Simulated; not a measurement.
# O3Se2Co2La2, PBE +U: a self-consistent calculation at fixed positions

Program: an electronic-structure code (development build), plane waves with its own PAW datasets. The cell matches entry 4102406 of the Crystallography Open Database, at 0.988 times its volume per atom.

## Input

Lengths are in Å, energies in eV and positions fractional. Keys for the starting density, mixing and convergence are left out.

```yaml
crystal:
  lattice:
    - [-2.02669416, 2.02666428, 9.17258758]
    - [2.02669416, -2.02666428, 9.17258758]
    - [2.02669416, 2.02666428, -9.17258758]
  atoms:
    - { symbol: O, position: [0.25, 0.75, 0.5] }
    - { symbol: O, position: [0.75, 0.25, 0.5] }
    - { symbol: O, position: [0.5, 0.5, 0.0] }
    - { symbol: Se, position: [0.09533, 0.09533, 0.0] }
    - { symbol: Se, position: [0.90467, 0.90467, 0.0] }
    - { symbol: Co, position: [0.0, 0.5, 0.5] }
    - { symbol: Co, position: [0.5, 0.0, 0.5] }
    - { symbol: La, position: [0.6837, 0.6837, 0.0] }
    - { symbol: La, position: [0.3163, 0.3163, 0.0] }
kpoints:
  mp_grid: { grid: [5, 5, 6], shift: [0.5, 0.5, 0.0] }
magnetization:
  spin_polarized: true
scf:
  occupations: { method: fermi_dirac }
hamiltonian:
  pseudopotentials: { kind: paw }
  xc: pbe
  hubbard:
    projectors: atomic
    sites: [{ species: Co, l: d, u: 3.73, j: 0.77 }]
basis:
  ecutwfc: 420
```

## Result

- Free energy: -35400.5065 eV per cell, -3933.3896 eV per atom (its zero depends on the PAW datasets)
- Energy extrapolated to zero smearing: -35400.5059 eV per cell
- Valence electrons: 106
- k-points at the start of the run: 76
- Spin: collinear
- Total spin moment of the cell: about 0.0 μB

Electrons near each atom are the smooth valence density's integral over a sphere (radii in Å: O 0.95, Se 1.40, Co 1.39, La 1.40). The spheres may overlap, only waves up to 11 Å⁻¹ are summed, and the values aren't ionic charges. The spin moments are the program's own, from other spheres that don't overlap.

| Atom | Electrons | Spin moment, μB |
|---|---|---|
| O 1 | 5.72 | 0.00 |
| O 2 | 5.72 | 0.00 |
| O 3 | 5.71 | 0.00 |
| Se 4 | 15.12 | 0.00 |
| Se 5 | 15.12 | 0.00 |
| Co 6 | 16.34 | 2.38 |
| Co 7 | 16.34 | -2.38 |
| La 8 | 8.30 | 0.00 |
| La 9 | 8.30 | 0.00 |

Long-wave Fourier components of the smooth valence density, as its integral over the cell times exp(-iG·r), in electrons:

| h k l | d, Å | Re | Im |
|---|---|---|---|
| 1 1 -1 | 9.173 | 24.8 | 0.00 |
| 2 2 -2 | 4.586 | 24.4 | 0.00 |
| 0 1 0 | 3.958 | 11.1 | 0.00 |
| 1 0 -1 | 3.958 | 11.1 | 0.00 |
| 0 1 -1 | 3.958 | 11.1 | 0.00 |
| 1 0 0 | 3.958 | 11.1 | 0.00 |
| 1 2 -1 | 3.379 | -0.85 | 0.00 |
| 2 1 -2 | 3.379 | -0.84 | 0.00 |
| 1 2 -2 | 3.378 | -0.84 | 0.00 |
| 2 1 -1 | 3.378 | -0.85 | 0.00 |
| 3 3 -3 | 3.058 | 7.26 | 0.00 |
| 0 0 1 | 2.866 | -0.20 | 0.00 |
| 1 -1 0 | 2.866 | -0.20 | 0.00 |
| 0 2 -1 | 2.736 | -8.12 | 0.00 |

This state isn't known to be the ground state.
